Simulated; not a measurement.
# RbAl, HSE06: a self-consistent calculation at fixed positions

Program: an electronic-structure code (development build), plane waves with its own PAW datasets. The cell is a known structure type with other elements put in, at an estimated volume. It was generated, and needn't be a real material.

## Input

Lengths are in Å, energies in eV and positions fractional. Keys for the starting density, mixing and convergence are left out.

```yaml
crystal:
  lattice:
    - [3.765559, 0.0, 0.0]
    - [0.0, 3.765559, 0.0]
    - [0.0, 0.0, 3.765559]
  atoms:
    - { symbol: Rb, position: [0.5, 0.5, 0.5] }
    - { symbol: Al, position: [0.0, 0.0, 0.0] }
kpoints:
  mp_grid: { grid: [3, 3, 3], shift: [0, 0, 0] }
magnetization:
  spin_polarized: false
scf:
  occupations: { method: fermi_dirac }
hamiltonian:
  pseudopotentials: { kind: paw }
  xc: hse06
basis:
  ecutwfc: 420
```

## Result

The hybrid ran on the mesh above. Its free energy and density were then corrected to a 5×5×5 mesh, by adding the change that a PBE run showed between the two meshes.

- Free energy: -3805.5036 eV per cell, -1902.7518 eV per atom (its zero depends on the PAW datasets)
- Valence electrons: 12
- k-points at the start of the run: 4
- Spin: not polarised

Electrons near each atom are the smooth valence density's integral over a sphere (radii in Å: Rb 1.40, Al 1.40). The spheres may overlap, only waves up to 11 Å⁻¹ are summed, and the values aren't ionic charges.

| Atom | Electrons |
|---|---|
| Rb 1 | 7.59 |
| Al 2 | 1.80 |

Long-wave Fourier components of the smooth valence density, as its integral over the cell times exp(-iG·r), in electrons:

| h k l | d, Å | Re | Im |
|---|---|---|---|
| 0 0 1 | 3.766 | -4.28 | 0.00 |
| 0 1 0 | 3.766 | -4.28 | 0.00 |
| 1 0 0 | 3.766 | -4.28 | 0.00 |
| 0 1 1 | 2.663 | 3.67 | 0.00 |
| 0 1 -1 | 2.663 | 3.67 | 0.00 |
| 1 0 1 | 2.663 | 3.67 | 0.00 |
| 1 0 -1 | 2.663 | 3.67 | 0.00 |
| 1 1 0 | 2.663 | 3.67 | 0.00 |
| 1 -1 0 | 2.663 | 3.67 | 0.00 |
| 1 1 1 | 2.174 | -2.43 | 0.00 |
| 1 1 -1 | 2.174 | -2.43 | 0.00 |
| 1 -1 1 | 2.174 | -2.43 | 0.00 |
| 1 -1 -1 | 2.174 | -2.43 | 0.00 |
| 0 0 2 | 1.883 | 1.40 | 0.00 |

This state isn't known to be the ground state.
